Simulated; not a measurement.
# Ba3MgNb2O9, PBE: a self-consistent calculation at fixed positions

Program: an electronic-structure code (development build), plane waves with its own PAW datasets. The cell is a known structure type with other elements put in, at an estimated volume. It was generated, and needn't be a real material.

## Input

Lengths are in Å, energies in eV and positions fractional. Keys for the starting density, mixing and convergence are left out.

```yaml
crystal:
  lattice:
    - [5.805831, 0.0, 0.0]
    - [-2.90291, 5.027996, 0.0]
    - [0.0, 0.0, 7.133051]
  atoms:
    - { symbol: Ba, position: [0.33333, 0.66667, 0.665] }
    - { symbol: Ba, position: [0.66667, 0.33333, 0.335] }
    - { symbol: Ba, position: [0.0, 0.0, 0.0] }
    - { symbol: Mg, position: [0.0, 0.0, 0.5] }
    - { symbol: Nb, position: [0.33333, 0.66667, 0.1776] }
    - { symbol: Nb, position: [0.66667, 0.33333, 0.8224] }
    - { symbol: O, position: [0.5, 0.0, 0.0] }
    - { symbol: O, position: [0.0, 0.5, 0.0] }
    - { symbol: O, position: [0.5, 0.5, 0.0] }
    - { symbol: O, position: [0.17082, 0.34164, 0.32515] }
    - { symbol: O, position: [0.65836, 0.82918, 0.32515] }
    - { symbol: O, position: [0.17082, 0.82918, 0.32515] }
    - { symbol: O, position: [0.34164, 0.17082, 0.67485] }
    - { symbol: O, position: [0.82918, 0.65836, 0.67485] }
    - { symbol: O, position: [0.82918, 0.17082, 0.67485] }
kpoints:
  mp_grid: { grid: [4, 4, 3], shift: [0.0, 0.0, 0.0] }
magnetization:
  spin_polarized: false
scf:
  occupations: { method: fermi_dirac }
  lower_state_search: "off"
hamiltonian:
  pseudopotentials: { kind: paw }
  xc: pbe
basis:
  ecutwfc: 420
```

## Result

- Free energy: -34005.5701 eV per cell, -2267.0380 eV per atom (its zero depends on the PAW datasets)
- Energy extrapolated to zero smearing: -34005.5701 eV per cell
- Valence electrons: 120
- k-points at the start of the run: 9
- Spin: not polarised

Electrons near each atom are the smooth valence density's integral over a sphere (radii in Å: Ba 1.40, Mg 1.40, Nb 1.40, O 0.95). The spheres may overlap, only waves up to 11 Å⁻¹ are summed, and the values aren't ionic charges.

| Atom | Electrons |
|---|---|
| Ba 1 | 7.39 |
| Ba 2 | 7.39 |
| Ba 3 | 7.39 |
| Mg 4 | 9.48 |
| Nb 5 | 11.97 |
| Nb 6 | 11.97 |
| O 7 | 5.71 |
| O 8 | 5.71 |
| O 9 | 5.71 |
| O 10 | 5.72 |
| O 11 | 5.72 |
| O 12 | 5.72 |
| O 13 | 5.72 |
| O 14 | 5.72 |
| O 15 | 5.72 |

Long-wave Fourier components of the smooth valence density, as its integral over the cell times exp(-iG·r), in electrons:

| h k l | d, Å | Re | Im |
|---|---|---|---|
| 0 0 1 | 7.133 | 2.11 | 0.00 |
| 0 1 0 | 5.028 | -2.26 | 0.00 |
| 1 0 0 | 5.028 | -2.26 | 0.00 |
| 1 -1 0 | 5.028 | -2.26 | 0.00 |
| 0 1 1 | 4.110 | 3.23 | 0.00 |
| 0 1 -1 | 4.110 | -24.9 | 0.00 |
| 1 0 1 | 4.110 | -24.9 | 0.00 |
| 1 0 -1 | 4.110 | 3.23 | 0.00 |
| 1 -1 1 | 4.110 | 3.23 | 0.00 |
| 1 -1 -1 | 4.110 | -24.9 | 0.00 |
| 0 0 2 | 3.567 | -4.47 | 0.00 |
| 0 1 2 | 2.909 | 16.2 | 0.00 |
| 0 1 -2 | 2.909 | 2.18 | 0.00 |
| 1 0 2 | 2.909 | 2.18 | 0.00 |

This state isn't known to be the ground state.
